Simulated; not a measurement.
# NEr, r2SCAN: a self-consistent calculation at fixed positions

Program: an electronic-structure code (development build), plane waves with its own PAW datasets. The cell matches entry 9008628 of the Crystallography Open Database, at 0.994 times its volume per atom.

## Input

Lengths are in Å, energies in eV and positions fractional. Keys for the starting density, mixing and convergence are left out.

```yaml
crystal:
  lattice:
    - [0.0, 2.41476, 2.41476]
    - [2.41476, 0.0, 2.41476]
    - [2.41476, 2.41476, 0.0]
  atoms:
    - { symbol: "N", position: [0.5, 0.5, 0.5] }
    - { symbol: Er, position: [0.0, 0.0, 0.0] }
kpoints:
  mp_grid: { grid: [6, 6, 6], shift: [0.0, 0.0, 0.0] }
magnetization:
  spin_polarized: false
scf:
  occupations: { method: fermi_dirac, width: 0.0506 }
  lower_state_search: standard
hamiltonian:
  pseudopotentials: { kind: paw }
  xc: r2scan
basis:
  ecutwfc: 500
```

## Result

- Free energy: -12484.5337 eV per cell, -6242.2668 eV per atom (its zero depends on the PAW datasets)
- Energy extrapolated to zero smearing: -12484.4688 eV per cell
- Valence electrons: 27
- k-points at the start of the run: 112 (the crystal's symmetry wasn't imposed)
- Spin: not polarised

Electrons near each atom are the smooth valence density's integral over a sphere (radii in Å: N 1.02, Er 1.40). The spheres may overlap, only waves up to 11 Å⁻¹ are summed, and the values aren't ionic charges.

| Atom | Electrons |
|---|---|
| N 1 | 4.85 |
| Er 2 | 20.12 |

Long-wave Fourier components of the smooth valence density, as its integral over the cell times exp(-iG·r), in electrons:

| h k l | d, Å | Re | Im |
|---|---|---|---|
| 1 1 1 | 2.788 | 10.5 | 0.00 |
| 0 0 1 | 2.788 | 10.5 | 0.00 |
| 0 1 0 | 2.788 | 10.5 | 0.00 |
| 1 0 0 | 2.788 | 10.5 | 0.00 |
| 0 1 1 | 2.415 | 15.1 | 0.00 |
| 1 0 1 | 2.415 | 15.1 | 0.00 |
| 1 1 0 | 2.415 | 15.1 | 0.00 |
| 1 2 1 | 1.708 | 9.65 | 0.00 |
| 2 1 1 | 1.708 | 9.65 | 0.00 |
| 0 1 -1 | 1.708 | 9.65 | 0.00 |
| 1 0 -1 | 1.708 | 9.65 | 0.00 |
| 1 1 2 | 1.708 | 9.65 | 0.00 |
| 1 -1 0 | 1.708 | 9.65 | 0.00 |
| 2 2 1 | 1.456 | 5.38 | 0.00 |

This state isn't known to be the ground state.
